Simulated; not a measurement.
# NiHgF6, a composed functional: a self-consistent calculation at fixed positions

Program: an electronic-structure code (development build), plane waves with its own PAW datasets. The cell is a known structure type with other elements put in, then strained and with its atoms displaced. It was generated, and needn't be a real material.

## Input

Lengths are in Å, energies in eV and positions fractional. Keys for the starting density, mixing and convergence are left out.

```yaml
crystal:
  lattice:
    - [2.488103, 4.347714, -0.050266]
    - [-2.773897, 4.512718, 0.11612]
    - [-2.826794, 1.593093, 4.591641]
  atoms:
    - { symbol: Ni, position: [0.497993, 0.998524, 0.511111] }
    - { symbol: Hg, position: [0.006638, 0.995389, 0.008379] }
    - { symbol: F, position: [0.414621, 0.573729, 0.243856] }
    - { symbol: F, position: [0.018808, 0.176548, 0.254737] }
    - { symbol: F, position: [0.802394, 0.795302, 0.222819] }
    - { symbol: F, position: [0.57354, 0.449551, 0.763985] }
    - { symbol: F, position: [0.986467, 0.810962, 0.760787] }
    - { symbol: F, position: [0.191734, 0.21897, 0.751179] }
kpoints:
  mp_grid: { grid: [5, 5, 4], shift: [0.0, 0.5, 0.5] }
magnetization:
  spin_polarized: false
scf:
  occupations: { method: fermi_dirac, width: 0.0938 }
  lower_state_search: "off"
hamiltonian:
  pseudopotentials: { kind: paw }
  xc: { exchange: slater, correlation: pbe }
basis:
  ecutwfc: 420
```

## Result

- Free energy: -23865.6864 eV per cell, -2983.2108 eV per atom (its zero depends on the PAW datasets)
- Energy extrapolated to zero smearing: -23865.5272 eV per cell
- Valence electrons: 80
- k-points at the start of the run: 50
- Spin: not polarised

Electrons near each atom are the smooth valence density's integral over a sphere (radii in Å: Ni 1.38, Hg 1.40, F 0.96). The spheres may overlap, only waves up to 11 Å⁻¹ are summed, and the values aren't ionic charges.

| Atom | Electrons |
|---|---|
| Ni 1 | 16.67 |
| Hg 2 | 19.67 |
| F 3 | 6.67 |
| F 4 | 6.58 |
| F 5 | 6.67 |
| F 6 | 6.59 |
| F 7 | 6.57 |
| F 8 | 6.62 |

Long-wave Fourier components of the smooth valence density, as its integral over the cell times exp(-iG·r), in electrons:

| h k l | d, Å | Re | Im |
|---|---|---|---|
| 0 0 1 | 4.490 | 2.36 | 0.35 |
| 0 1 1 | 4.476 | 5.13 | 0.73 |
| 1 1 0 | 4.188 | 5.86 | -0.61 |
| 1 0 0 | 4.119 | 5.64 | -1.33 |
| 1 0 -1 | 3.762 | 24.5 | 2.41 |
| 1 1 1 | 3.718 | 25.0 | -1.13 |
| 0 1 0 | 3.715 | 25.4 | 1.40 |
| 0 1 2 | 2.811 | 29.0 | -3.59 |
| 1 1 -1 | 2.664 | 26.5 | 2.99 |
| 1 2 1 | 2.643 | 11.4 | -1.33 |
| 1 -1 -1 | 2.623 | 9.60 | -0.24 |
| 1 0 1 | 2.613 | 26.6 | -0.80 |
| 2 1 0 | 2.504 | 9.11 | -0.09 |
| 1 0 -2 | 2.347 | -7.18 | -0.51 |

This state isn't known to be the ground state.
